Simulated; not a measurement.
# Rh4Th2, PBE0: a self-consistent calculation at fixed positions

Program: an electronic-structure code (development build), plane waves with its own PAW datasets. The cell is a known structure type with other elements put in, at an estimated volume. It was generated, and needn't be a real material.

## Input

Lengths are in Å, energies in eV and positions fractional. Keys for the starting density, mixing and convergence are left out.

```yaml
crystal:
  lattice:
    - [0.0, 3.779366, 3.779366]
    - [3.779366, 0.0, 3.779366]
    - [3.779366, 3.779366, 0.0]
  atoms:
    - { symbol: Rh, position: [0.625, 0.625, 0.625] }
    - { symbol: Rh, position: [0.125, 0.625, 0.625] }
    - { symbol: Rh, position: [0.625, 0.625, 0.125] }
    - { symbol: Rh, position: [0.625, 0.125, 0.625] }
    - { symbol: Th, position: [0.0, 0.0, 0.0] }
    - { symbol: Th, position: [0.25, 0.25, 0.25] }
kpoints:
  mp_grid: { grid: [3, 3, 3], shift: [0, 0, 0] }
magnetization:
  spin_polarized: false
scf:
  occupations: { method: fermi_dirac }
hamiltonian:
  pseudopotentials: { kind: paw }
  xc: pbe0
basis:
  ecutwfc: 420
```

## Result

The hybrid ran on the mesh above. Its free energy and density were then corrected to a 4×4×4 mesh, by adding the change that a PBE run showed between the two meshes.

- Free energy: -52086.5538 eV per cell, -8681.0923 eV per atom (its zero depends on the PAW datasets)
- Valence electrons: 92
- k-points at the start of the run: 4
- Spin: not polarised

Electrons near each atom are the smooth valence density's integral over a sphere (radii in Å: Rh 1.40, Th 1.40). The spheres may overlap, only waves up to 11 Å⁻¹ are summed, and the values aren't ionic charges.

| Atom | Electrons |
|---|---|
| Rh 1 | 16.53 |
| Rh 2 | 16.53 |
| Rh 3 | 16.53 |
| Rh 4 | 16.53 |
| Th 5 | 8.63 |
| Th 6 | 8.63 |

Long-wave Fourier components of the smooth valence density, as the integral over the cell of the density times exp(-iG·r), in electrons:

| h k l | d, Å | Re | Im |
|---|---|---|---|
| 0 1 0 | 4.364 | -12.5 | 12.5 |
| 1 0 0 | 4.364 | -12.5 | 12.5 |
| 1 1 1 | 4.364 | -12.5 | -12.5 |
| 0 0 1 | 4.364 | -12.5 | 12.5 |
| 1 -1 0 | 2.672 | 5.63 | 0.00 |
| 0 1 -1 | 2.672 | 5.63 | 0.00 |
| 1 0 -1 | 2.672 | 5.63 | 0.00 |
| 1 2 1 | 2.672 | 5.63 | 0.00 |
| 2 1 1 | 2.672 | 5.63 | 0.00 |
| 1 1 2 | 2.672 | 5.63 | 0.00 |
| 0 2 1 | 2.279 | 13.1 | 13.1 |
| 1 1 -1 | 2.279 | 13.1 | -13.1 |
| 1 -1 1 | 2.279 | 13.1 | -13.1 |
| 1 -1 -1 | 2.279 | 13.1 | 13.1 |

This state isn't known to be the ground state.
